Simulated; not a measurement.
# Si2Ti6, a composed functional: a self-consistent calculation at fixed positions

Program: an electronic-structure code (development build), plane waves with its own PAW datasets. The cell is a crystal's, with a point defect. It was generated, and needn't be a real material.

## Input

Lengths are in Å, energies in eV and positions fractional. Keys for the starting density, mixing and convergence are left out.

```yaml
crystal:
  lattice:
    - [3.483092, 5.948641, -0.080196]
    - [-3.731297, 6.091942, -0.007923]
    - [-0.035467, -0.024966, 3.382238]
  atoms:
    - { symbol: Si, position: [0.337205, 0.335415, 0.478612] }
    - { symbol: Ti, position: [0.622101, 0.372678, 0.002187] }
    - { symbol: Ti, position: [0.407439, 0.024843, 0.975859] }
    - { symbol: Ti, position: [0.979599, 0.585813, 0.982668] }
    - { symbol: Ti, position: [0.223409, 0.762373, 0.481701] }
    - { symbol: Ti, position: [0.769719, 0.981931, 0.470238] }
    - { symbol: Ti, position: [0.997785, 0.276449, 0.528266] }
    - { symbol: Si, position: [0.997759, 0.014409, 0.982658] }
kpoints:
  mp_grid: { grid: [3, 3, 5], shift: [0.0, 0.5, 0.5] }
magnetization:
  spin_polarized: false
scf:
  occupations: { method: fermi_dirac, width: 0.013 }
  lower_state_search: "off"
hamiltonian:
  pseudopotentials: { kind: paw }
  xc:
    exchange: { pbe: { weight: 1.0, kappa: 0.834, mu: 0.2132 } }
    correlation: { pbe: { weight: 1.0, beta: 0.0343 } }
basis:
  ecutwfc: 420
```

## Result

- Free energy: -16305.9975 eV per cell, -2038.2497 eV per atom (its zero depends on the PAW datasets)
- Energy extrapolated to zero smearing: -16305.9946 eV per cell
- Valence electrons: 80
- k-points at the start of the run: 23
- Spin: not polarised

Electrons near each atom are the smooth valence density's integral over a sphere (radii in Å: Si 1.40, Ti 1.40). The spheres may overlap, only waves up to 11 Å⁻¹ are summed, and the values aren't ionic charges.

| Atom | Electrons |
|---|---|
| Si 1 | 3.53 |
| Ti 2 | 10.77 |
| Ti 3 | 10.76 |
| Ti 4 | 10.76 |
| Ti 5 | 10.95 |
| Ti 6 | 11.10 |
| Ti 7 | 11.08 |
| Si 8 | 4.01 |

Long-wave Fourier components of the smooth valence density, as its integral over the cell times exp(-iG·r), in electrons:

| h k l | d, Å | Re | Im |
|---|---|---|---|
| 0 1 0 | 6.298 | 5.13 | -5.46 |
| 1 0 0 | 6.076 | 9.11 | 0.55 |
| 1 1 0 | 6.016 | 1.90 | 3.69 |
| 1 -1 0 | 3.604 | -16.8 | -4.62 |
| 1 2 0 | 3.567 | -14.1 | 3.78 |
| 2 1 0 | 3.446 | -13.3 | -0.46 |
| 0 0 1 | 3.381 | 0.16 | 0.94 |
| 0 2 0 | 3.149 | 3.85 | 4.77 |
| 2 0 0 | 3.038 | 4.13 | 1.83 |
| 2 2 0 | 3.008 | 10.4 | 3.34 |
| 0 1 1 | 2.992 | -7.11 | -3.71 |
| 1 0 -1 | 2.987 | -12.6 | 1.77 |
| 1 1 -1 | 2.967 | -13.4 | 1.11 |
| 0 1 -1 | 2.966 | -10.8 | -1.85 |

This state isn't known to be the ground state.
